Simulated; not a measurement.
# Te2InRb, PBE: a self-consistent calculation at fixed positions

Program: an electronic-structure code (development build), plane waves with its own PAW datasets. The cell is a known structure type with other elements put in, then strained and with its atoms displaced. It was generated, and needn't be a real material.

## Input

Lengths are in Å, energies in eV and positions fractional. Keys for the starting density, mixing and convergence are left out.

```yaml
crystal:
  lattice:
    - [2.330921, 3.979432, 0.001717]
    - [-2.349211, 3.989992, -0.000965]
    - [0.010804, -2.65571, 8.013402]
  atoms:
    - { symbol: Te, position: [0.237743, 0.241359, 0.726859] }
    - { symbol: Te, position: [0.75519, 0.767273, 0.273971] }
    - { symbol: In, position: [0.50723, 0.486803, 0.500532] }
    - { symbol: Rb, position: [0.98896, 0.00282, 0.998173] }
kpoints:
  mp_grid: { grid: [5, 5, 3], shift: [0.0, 0.0, 0.5] }
magnetization:
  spin_polarized: false
scf:
  occupations: { method: fermi_dirac }
  lower_state_search: "off"
hamiltonian:
  pseudopotentials: { kind: paw }
  xc: pbe
basis:
  ecutwfc: 420
```

## Result

- Free energy: -22826.9858 eV per cell, -5706.7465 eV per atom (its zero depends on the PAW datasets)
- Energy extrapolated to zero smearing: -22826.9742 eV per cell
- Valence electrons: 54
- k-points at the start of the run: 38
- Spin: not polarised

Electrons near each atom are the smooth valence density's integral over a sphere (radii in Å: Te 1.40, In 1.40, Rb 1.40). The spheres may overlap, only waves up to 11 Å⁻¹ are summed, and the values aren't ionic charges.

| Atom | Electrons |
|---|---|
| Te 1 | 14.08 |
| Te 2 | 14.07 |
| In 3 | 11.14 |
| Rb 4 | 7.50 |

Long-wave Fourier components of the smooth valence density, as the integral over the cell of the density times exp(-iG·r), in electrons:

| h k l | d, Å | Re | Im |
|---|---|---|---|
| 0 0 1 | 8.014 | -8.32 | 0.14 |
| 0 0 2 | 4.007 | -7.45 | 0.18 |
| 0 1 0 | 3.987 | -1.70 | -0.90 |
| 1 0 0 | 3.973 | -2.35 | 0.82 |
| 1 1 -1 | 3.931 | -3.32 | -0.14 |
| 0 1 -1 | 3.834 | -8.28 | 1.17 |
| 1 0 -1 | 3.818 | -8.20 | -0.63 |
| 1 1 0 | 3.783 | -8.04 | 0.72 |
| 0 1 1 | 3.354 | 32.9 | 0.02 |
| 1 0 1 | 3.348 | 33.0 | 0.38 |
| 1 1 -2 | 3.321 | 33.0 | 0.50 |
| 0 1 -2 | 3.096 | 0.77 | -0.95 |
| 1 0 -2 | 3.086 | 1.24 | 0.63 |
| 1 1 1 | 3.068 | 2.01 | -0.03 |

This state isn't known to be the ground state.
